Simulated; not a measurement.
# RbZn4As3Br, a composed functional: a self-consistent calculation at fixed positions

Program: an electronic-structure code (development build), plane waves with its own PAW datasets. The cell is a crystal's, with a point defect. It was generated, and needn't be a real material.

## Input

Lengths are in Å, energies in eV and positions fractional. Keys for the starting density, mixing and convergence are left out.

```yaml
crystal:
  lattice:
    - [4.231332, -0.005858, -0.097768]
    - [-0.005858, 4.363292, 0.007404]
    - [-0.242698, 0.01838, 10.867251]
  atoms:
    - { symbol: Rb, position: [0.028177, 0.982553, 0.496535] }
    - { symbol: Zn, position: [0.95744, 0.47399, 0.163775] }
    - { symbol: Zn, position: [0.496965, 0.008401, 0.175233] }
    - { symbol: Zn, position: [0.041557, 0.525839, 0.835777] }
    - { symbol: Zn, position: [0.496379, 0.030308, 0.833772] }
    - { symbol: As, position: [0.478169, 0.49922, 0.311359] }
    - { symbol: As, position: [0.557904, 0.502891, 0.724886] }
    - { symbol: As, position: [0.01107, 0.979372, 0.986409] }
    - { symbol: Br, position: [0.462082, 0.553364, 0.073164] }
kpoints:
  mp_grid: { grid: [3, 3, 1], shift: [0, 0, 0] }
magnetization:
  spin_polarized: false
scf:
  occupations: { method: fermi_dirac }
hamiltonian:
  pseudopotentials: { kind: paw }
  xc:
    exchange: pbe
    correlation: pbe
    exx: { coeff: 0.222, omega: 0.113 }
basis:
  ecutwfc: 420
```

## Result

The hybrid ran on the mesh above. Its free energy and density were then corrected to a 4×4×2 mesh, by adding the change that a PBE run showed between the two meshes.

- Free energy: -33899.5703 eV per cell, -3766.6189 eV per atom (its zero depends on the PAW datasets)
- Valence electrons: 109
- k-points at the start of the run: 5
- Spin: not polarised

Electrons near each atom are the smooth valence density's integral over a sphere (radii in Å: Rb 1.40, Zn 1.40, As 1.40, Br 1.40). The spheres may overlap, only waves up to 11 Å⁻¹ are summed, and the values aren't ionic charges.

| Atom | Electrons |
|---|---|
| Rb 1 | 7.46 |
| Zn 2 | 11.41 |
| Zn 3 | 11.36 |
| Zn 4 | 11.31 |
| Zn 5 | 11.24 |
| As 6 | 14.07 |
| As 7 | 14.20 |
| As 8 | 14.11 |
| Br 9 | 6.51 |

Long-wave Fourier components of the smooth valence density, as its integral over the cell times exp(-iG·r), in electrons:

| h k l | d, Å | Re | Im |
|---|---|---|---|
| 0 0 1 | 10.859 | 27.2 | -1.21 |
| 0 0 2 | 5.429 | -20.3 | 4.11 |
| 0 1 0 | 4.363 | -10.7 | 1.46 |
| 1 0 0 | 4.228 | -10.5 | -0.56 |
| 0 1 1 | 4.053 | 6.98 | 2.44 |
| 0 1 -1 | 4.044 | 9.63 | -0.44 |
| 1 0 -1 | 4.002 | 10.9 | -3.73 |
| 1 0 1 | 3.881 | 7.46 | 1.85 |
| 0 0 3 | 3.620 | -14.6 | -5.08 |
| 1 0 -2 | 3.412 | 26.5 | -4.34 |
| 0 1 2 | 3.407 | 29.6 | 4.47 |
| 0 1 -2 | 3.396 | 31.0 | 2.66 |
| 1 0 2 | 3.265 | 37.4 | -4.60 |
| 1 -1 0 | 3.040 | 2.45 | -6.29 |

This state isn't known to be the ground state.
